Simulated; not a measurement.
# Sn2Se4Ti2Cl4, PBE: a self-consistent calculation at fixed positions

Program: an electronic-structure code (development build), plane waves with its own PAW datasets. The cell is a stack of two films. It was generated, and needn't be a real material.

## Input

Lengths are in Å, energies in eV and positions fractional. Keys for the starting density, mixing and convergence are left out.

```yaml
crystal:
  lattice:
    - [6.031077, -0.007248, 0.020955]
    - [-0.004449, 3.685593, 0.003457]
    - [0.046842, 0.012591, 13.40877]
  atoms:
    - { symbol: Sn, position: [0.276595, 0.472359, 0.043803] }
    - { symbol: Sn, position: [0.263178, 0.98874, 0.306398] }
    - { symbol: Se, position: [0.516314, 0.488704, 0.214181] }
    - { symbol: Se, position: [0.501827, 0.985034, 0.471549] }
    - { symbol: Se, position: [0.021527, 0.97411, 0.130644] }
    - { symbol: Se, position: [0.021025, 0.474755, 0.387886] }
    - { symbol: Ti, position: [0.850743, 0.043301, 0.568624] }
    - { symbol: Ti, position: [0.867491, 0.540358, 0.783934] }
    - { symbol: Cl, position: [0.107168, 0.546241, 0.647726] }
    - { symbol: Cl, position: [0.110939, 0.053524, 0.86392] }
    - { symbol: Cl, position: [0.607918, 0.056882, 0.718034] }
    - { symbol: Cl, position: [0.605624, 0.548065, 0.929606] }
kpoints:
  mp_grid: { grid: [3, 5, 2], shift: [0.5, 0.5, 0.5] }
magnetization:
  spin_polarized: false
scf:
  occupations: { method: gaussian, width: 0.1037 }
  lower_state_search: "off"
hamiltonian:
  pseudopotentials: { kind: paw }
  xc: pbe
basis:
  ecutwfc: 420
```

## Result

- Free energy: -43249.7600 eV per cell, -3604.1467 eV per atom (its zero depends on the PAW datasets)
- Energy extrapolated to zero smearing: -43249.7328 eV per cell
- Valence electrons: 144
- k-points at the start of the run: 15
- Spin: not polarised

Electrons near each atom are the smooth valence density's integral over a sphere (radii in Å: Sn 1.40, Se 1.40, Ti 1.40, Cl 1.28). The spheres may overlap, only waves up to 11 Å⁻¹ are summed, and the values aren't ionic charges.

| Atom | Electrons |
|---|---|
| Sn 1 | 12.21 |
| Sn 2 | 12.28 |
| Se 3 | 15.02 |
| Se 4 | 14.96 |
| Se 5 | 15.00 |
| Se 6 | 15.04 |
| Ti 7 | 10.63 |
| Ti 8 | 10.77 |
| Cl 9 | 6.27 |
| Cl 10 | 6.20 |
| Cl 11 | 6.23 |
| Cl 12 | 6.25 |

Long-wave Fourier components of the smooth valence density, as its integral over the cell times exp(-iG·r), in electrons:

| h k l | d, Å | Re | Im |
|---|---|---|---|
| 0 0 1 | 13.409 | -7.77 | -19.8 |
| 0 0 2 | 6.704 | -3.95 | -0.86 |
| 1 0 0 | 6.031 | 9.60 | -9.87 |
| 1 0 1 | 5.515 | -23.6 | -2.30 |
| 1 0 -1 | 5.486 | 26.1 | -18.0 |
| 1 0 2 | 4.499 | 0.69 | -4.81 |
| 0 0 3 | 4.470 | -10.3 | -11.9 |
| 1 0 -2 | 4.468 | -6.56 | -1.22 |
| 0 1 0 | 3.686 | -0.21 | -1.25 |
| 1 0 3 | 3.603 | 1.30 | -35.7 |
| 1 0 -3 | 3.579 | 11.2 | -0.18 |
| 0 1 1 | 3.555 | -17.7 | 1.95 |
| 0 1 -1 | 3.552 | -17.0 | 1.90 |
| 0 0 4 | 3.352 | -2.41 | -0.22 |

This state isn't known to be the ground state.
